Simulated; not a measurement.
# NbF6Cs2, a composed functional: a self-consistent calculation at fixed positions

Program: an electronic-structure code (development build), plane waves with its own PAW datasets. The cell is a known structure type with other elements put in, at an estimated volume. It was generated, and needn't be a real material.

## Input

Lengths are in Å, energies in eV and positions fractional. Keys for the starting density, mixing and convergence are left out.

```yaml
crystal:
  lattice:
    - [3.060521, 5.300974, 0.0]
    - [-3.060521, 5.300974, 0.0]
    - [0.0, 0.0, 4.84025]
  atoms:
    - { symbol: Nb, position: [0.0, 0.0, 0.0] }
    - { symbol: F, position: [0.156, 0.688, 0.202] }
    - { symbol: F, position: [0.156, 0.156, 0.202] }
    - { symbol: F, position: [0.688, 0.156, 0.202] }
    - { symbol: F, position: [0.844, 0.312, 0.798] }
    - { symbol: F, position: [0.312, 0.844, 0.798] }
    - { symbol: F, position: [0.844, 0.844, 0.798] }
    - { symbol: Cs, position: [0.33333, 0.33334, 0.669] }
    - { symbol: Cs, position: [0.66667, 0.66666, 0.331] }
kpoints:
  mp_grid: { grid: [2, 2, 3], shift: [0, 0, 0] }
magnetization:
  spin_polarized: false
scf:
  occupations: { method: fermi_dirac, width: 0.0983 }
hamiltonian:
  pseudopotentials: { kind: paw }
  xc: { exchange: pbesol, correlation: pbesol, exx: { coeff: 0.304 } }
basis:
  ecutwfc: 420
```

## Result

The hybrid ran on the mesh above. Its free energy and density were then corrected to a 4×4×4 mesh, by adding the change that a PBEsol run showed between the two meshes.

- Free energy: -20585.3954 eV per cell, -2287.2662 eV per atom (its zero depends on the PAW datasets)
- Valence electrons: 73
- k-points at the start of the run: 4
- Spin: not polarised

Electrons near each atom are the smooth valence density's integral over a sphere (radii in Å: Nb 1.40, F 0.96, Cs 1.40). The spheres may overlap, only waves up to 11 Å⁻¹ are summed, and the values aren't ionic charges.

| Atom | Electrons |
|---|---|
| Nb 1 | 12.34 |
| F 2 | 6.80 |
| F 3 | 6.80 |
| F 4 | 6.80 |
| F 5 | 6.80 |
| F 6 | 6.80 |
| F 7 | 6.80 |
| Cs 8 | 6.71 |
| Cs 9 | 6.71 |

Long-wave Fourier components of the smooth valence density, as its integral over the cell times exp(-iG·r), in electrons:

| h k l | d, Å | Re | Im |
|---|---|---|---|
| 0 1 0 | 5.301 | 13.5 | 0.00 |
| 1 0 0 | 5.301 | 13.5 | 0.00 |
| 1 1 0 | 5.301 | 13.5 | 0.00 |
| 0 0 1 | 4.840 | 15.4 | 0.00 |
| 0 1 1 | 3.574 | 9.98 | 0.00 |
| 0 1 -1 | 3.574 | 14.5 | 0.00 |
| 1 0 1 | 3.574 | 9.98 | 0.00 |
| 1 0 -1 | 3.574 | 14.5 | 0.00 |
| 1 1 1 | 3.574 | 14.5 | 0.00 |
| 1 1 -1 | 3.574 | 9.98 | 0.00 |
| 1 2 0 | 3.061 | 2.37 | 0.00 |
| 1 -1 0 | 3.061 | 2.37 | 0.00 |
| 2 1 0 | 3.061 | 2.37 | 0.00 |
| 0 2 0 | 2.651 | -11.5 | 0.00 |

This state isn't known to be the ground state.
